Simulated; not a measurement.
# Ni2Sb2, PBE: a self-consistent calculation at fixed positions

Program: an electronic-structure code (development build), plane waves with its own PAW datasets. The cell is strained, with displaced atoms. It was generated, and needn't be a real material.

## Input

Lengths are in Å, energies in eV and positions fractional. Keys for the starting density, mixing and convergence are left out.

```yaml
crystal:
  lattice:
    - [3.967913, -0.001946, 0.025701]
    - [-1.985642, 3.39882, -0.004031]
    - [0.0335, 0.013274, 5.119484]
  atoms:
    - { symbol: Ni, position: [0.012092, 0.035936, 0.987773] }
    - { symbol: Ni, position: [0.017227, 0.0086, 0.496777] }
    - { symbol: Sb, position: [0.294714, 0.637548, 0.227769] }
    - { symbol: Sb, position: [0.686661, 0.362424, 0.769175] }
kpoints:
  mp_grid: { grid: [5, 5, 4], shift: [0.5, 0.0, 0.0] }
magnetization:
  spin_polarized: false
scf:
  occupations: { method: fermi_dirac }
  lower_state_search: "off"
hamiltonian:
  pseudopotentials: { kind: paw }
  xc: pbe
basis:
  ecutwfc: 420
```

## Result

- Free energy: -24649.1506 eV per cell, -6162.2877 eV per atom (its zero depends on the PAW datasets)
- Energy extrapolated to zero smearing: -24649.1153 eV per cell
- Valence electrons: 66
- k-points at the start of the run: 51
- Spin: not polarised

Electrons near each atom are the smooth valence density's integral over a sphere (radii in Å: Ni 1.38, Sb 1.40). The spheres may overlap, only waves up to 11 Å⁻¹ are summed, and the values aren't ionic charges.

| Atom | Electrons |
|---|---|
| Ni 1 | 18.10 |
| Ni 2 | 17.81 |
| Sb 3 | 13.26 |
| Sb 4 | 13.29 |

Long-wave Fourier components of the smooth valence density, as its integral over the cell times exp(-iG·r), in electrons:

| h k l | d, Å | Re | Im |
|---|---|---|---|
| 0 0 1 | 5.119 | 3.10 | 0.95 |
| 1 -1 0 | 3.428 | 18.9 | 0.81 |
| 1 0 0 | 3.425 | 22.3 | -3.06 |
| 0 1 0 | 3.398 | 15.8 | -4.03 |
| 1 0 1 | 2.865 | -16.5 | 0.06 |
| 1 -1 1 | 2.860 | 13.1 | 4.38 |
| 0 1 1 | 2.838 | 11.2 | -1.44 |
| 1 -1 -1 | 2.837 | -15.5 | 1.21 |
| 1 0 -1 | 2.829 | 15.0 | 0.41 |
| 0 1 -1 | 2.824 | -14.6 | -2.85 |
| 0 0 2 | 2.560 | 10.0 | 2.15 |
| 1 0 2 | 2.064 | 22.4 | 0.17 |
| 1 -1 2 | 2.059 | 29.5 | 3.72 |
| 0 1 2 | 2.050 | 31.2 | -0.73 |

This state isn't known to be the ground state.
